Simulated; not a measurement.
# Mg2Mn4O8, PBE +U: a self-consistent calculation at fixed positions

Program: an electronic-structure code (development build), plane waves with its own PAW datasets. The cell is strained, with displaced atoms. It was generated, and needn't be a real material.

## Input

Lengths are in Å, energies in eV and positions fractional. Keys for the starting density, mixing and convergence are left out.

```yaml
crystal:
  lattice:
    - [-0.025858, 5.635436, -0.00527]
    - [5.704134, -0.025858, -0.032436]
    - [2.865428, 2.809061, -4.701193]
  atoms:
    - { symbol: Mg, position: [0.007652, 0.014831, 0.952086] }
    - { symbol: Mg, position: [0.775529, 0.247688, 0.46887] }
    - { symbol: Mn, position: [0.869422, 0.703249, 0.702403], spin: -2.82 }
    - { symbol: Mn, position: [0.389583, 0.607684, 0.253863], spin: 2.82 }
    - { symbol: Mn, position: [0.394679, 0.606582, 0.751523], spin: 2.82 }
    - { symbol: Mn, position: [0.401679, 0.158642, 0.20748], spin: -2.82 }
    - { symbol: O, position: [0.62826, 0.36846, 0.24411] }
    - { symbol: O, position: [0.127579, 0.420139, 0.758961] }
    - { symbol: O, position: [0.136881, 0.362069, 0.218762] }
    - { symbol: O, position: [0.136662, 0.896834, 0.739194] }
    - { symbol: O, position: [0.103248, 0.876144, 0.265089] }
    - { symbol: O, position: [0.659528, 0.360524, 0.757753] }
    - { symbol: O, position: [0.595645, 0.845757, 0.264358] }
    - { symbol: O, position: [0.625839, 0.880681, 0.754116] }
kpoints:
  mp_grid: { grid: [4, 4, 4], shift: [0.0, 0.5, 0.0] }
magnetization:
  spin_polarized: true
scf:
  occupations: { method: methfessel_paxton, width: 0.1394 }
  lower_state_search: "off"
hamiltonian:
  pseudopotentials: { kind: paw }
  xc: pbe
  hubbard:
    projectors: all-electron-ortho-atomic
    sites: [{ species: Mn, l: d, u_eff: 4.96 }]
basis:
  ecutwfc: 420
```

## Result

- Free energy: -23977.4882 eV per cell, -1712.6777 eV per atom (its zero depends on the PAW datasets)
- Valence electrons: 128
- Spin: collinear
- Total spin moment of the cell: about 0.0 μB

Electrons near each atom are the smooth valence density's integral over a sphere (radii in Å: Mg 1.40, Mn 1.40, O 0.95). The spheres may overlap, only waves up to 11 Å⁻¹ are summed, and the values aren't ionic charges. The spin moments are the program's own, from other spheres that don't overlap.

| Atom | Electrons | Spin moment, μB |
|---|---|---|
| Mg 1 | 10.54 | 0.00 |
| Mg 2 | 10.72 | 0.00 |
| Mn 3 | 15.17 | -3.09 |
| Mn 4 | 14.73 | 3.32 |
| Mn 5 | 14.80 | 3.28 |
| Mn 6 | 14.86 | -3.37 |
| O 7 | 5.79 | -0.03 |
| O 8 | 5.73 | -0.01 |
| O 9 | 5.78 | 0.01 |
| O 10 | 5.78 | -0.03 |
| O 11 | 5.66 | -0.04 |
| O 12 | 5.70 | -0.04 |
| O 13 | 5.74 | 0.01 |
| O 14 | 5.86 | 0.00 |

Long-wave Fourier components of the smooth valence density, as its integral over the cell times exp(-iG·r), in electrons:

| h k l | d, Å | Re | Im |
|---|---|---|---|
| 0 1 1 | 4.896 | -14.3 | -8.54 |
| 0 1 0 | 4.847 | -8.14 | 8.30 |
| 1 0 1 | 4.832 | -13.2 | 7.78 |
| 1 0 0 | 4.824 | -11.2 | -5.97 |
| 0 0 1 | 4.682 | -0.17 | 0.91 |
| 1 -1 0 | 4.027 | 10.2 | 2.69 |
| 1 1 1 | 3.990 | -3.01 | 0.89 |
| 1 -1 -1 | 3.063 | 13.5 | -4.91 |
| 1 1 2 | 3.051 | 12.4 | 10.2 |
| 1 -1 1 | 3.043 | 10.9 | 4.96 |
| 1 1 0 | 3.023 | 16.2 | 5.38 |
| 0 2 1 | 2.852 | 12.0 | 4.06 |
| 2 0 1 | 2.818 | 14.2 | -8.31 |
| 0 1 2 | 2.751 | 20.4 | -16.5 |

This state isn't known to be the ground state.
